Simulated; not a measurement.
# Ni4Hf8, r2SCAN: a self-consistent calculation at fixed positions

Program: an electronic-structure code (development build), plane waves with its own PAW datasets. The cell is strained, with displaced atoms. It was generated, and needn't be a real material.

## Input

Lengths are in Å, energies in eV and positions fractional. Keys for the starting density, mixing and convergence are left out.

```yaml
crystal:
  lattice:
    - [-6.386298, 0.079808, 5.208998]
    - [3.23123, -3.2195, 2.602276]
    - [3.18915, 3.215149, 2.648287]
  atoms:
    - { symbol: Ni, position: [0.118181, 0.131112, 0.131793] }
    - { symbol: Ni, position: [0.627522, 0.627559, 0.618136] }
    - { symbol: Ni, position: [0.376627, 0.375531, 0.370255] }
    - { symbol: Ni, position: [0.873912, 0.862752, 0.873332] }
    - { symbol: Hf, position: [0.423824, 0.922494, 0.244017] }
    - { symbol: Hf, position: [0.914739, 0.415728, 0.744629] }
    - { symbol: Hf, position: [0.325134, 0.496953, 0.835133] }
    - { symbol: Hf, position: [0.832644, 0.996293, 0.325292] }
    - { symbol: Hf, position: [0.095146, 0.56844, 0.258045] }
    - { symbol: Hf, position: [0.58724, 0.087184, 0.747902] }
    - { symbol: Hf, position: [0.17158, 0.998167, 0.668851] }
    - { symbol: Hf, position: [0.668034, 0.501586, 0.17359] }
kpoints:
  mp_grid: { grid: [3, 4, 4], shift: [0.0, 0.5, 0.0] }
magnetization:
  spin_polarized: false
scf:
  occupations: { method: fermi_dirac }
  lower_state_search: "off"
hamiltonian:
  pseudopotentials: { kind: paw }
  xc: r2scan
basis:
  ecutwfc: 500
```

## Result

- Free energy: -149249.4419 eV per cell, -12437.4535 eV per atom (its zero depends on the PAW datasets)
- Energy extrapolated to zero smearing: -149249.2509 eV per cell
- Valence electrons: 280
- k-points at the start of the run: 24
- Spin: not polarised

Electrons near each atom are the smooth valence density's integral over a sphere (radii in Å: Ni 1.38, Hf 1.40). The spheres may overlap, only waves up to 11 Å⁻¹ are summed, and the values aren't ionic charges.

| Atom | Electrons |
|---|---|
| Ni 1 | 17.98 |
| Ni 2 | 17.97 |
| Ni 3 | 18.00 |
| Ni 4 | 17.94 |
| Hf 5 | 23.96 |
| Hf 6 | 23.99 |
| Hf 7 | 23.98 |
| Hf 8 | 24.01 |
| Hf 9 | 24.01 |
| Hf 10 | 23.99 |
| Hf 11 | 23.97 |
| Hf 12 | 24.00 |

Long-wave Fourier components of the smooth valence density, as its integral over the cell times exp(-iG·r), in electrons:

| h k l | d, Å | Re | Im |
|---|---|---|---|
| 1 0 0 | 8.074 | -0.30 | 0.33 |
| 0 0 1 | 5.051 | -1.47 | -2.15 |
| 0 1 0 | 5.037 | -1.98 | -1.93 |
| 1 -1 0 | 4.569 | 19.5 | 3.43 |
| 1 0 -1 | 4.509 | 19.5 | -2.74 |
| 1 0 1 | 4.087 | 0.23 | 1.10 |
| 0 1 1 | 4.063 | 0.02 | 0.50 |
| 2 0 0 | 4.037 | -4.87 | -2.89 |
| 1 1 0 | 4.030 | -4.51 | 1.52 |
| 1 -1 -1 | 3.961 | -4.84 | 5.23 |
| 2 -1 0 | 3.389 | 5.47 | 4.72 |
| 1 1 1 | 3.369 | -0.56 | 1.78 |
| 2 0 -1 | 3.336 | 1.64 | 5.94 |
| 0 1 -1 | 3.217 | -12.0 | -0.78 |

This state isn't known to be the ground state.
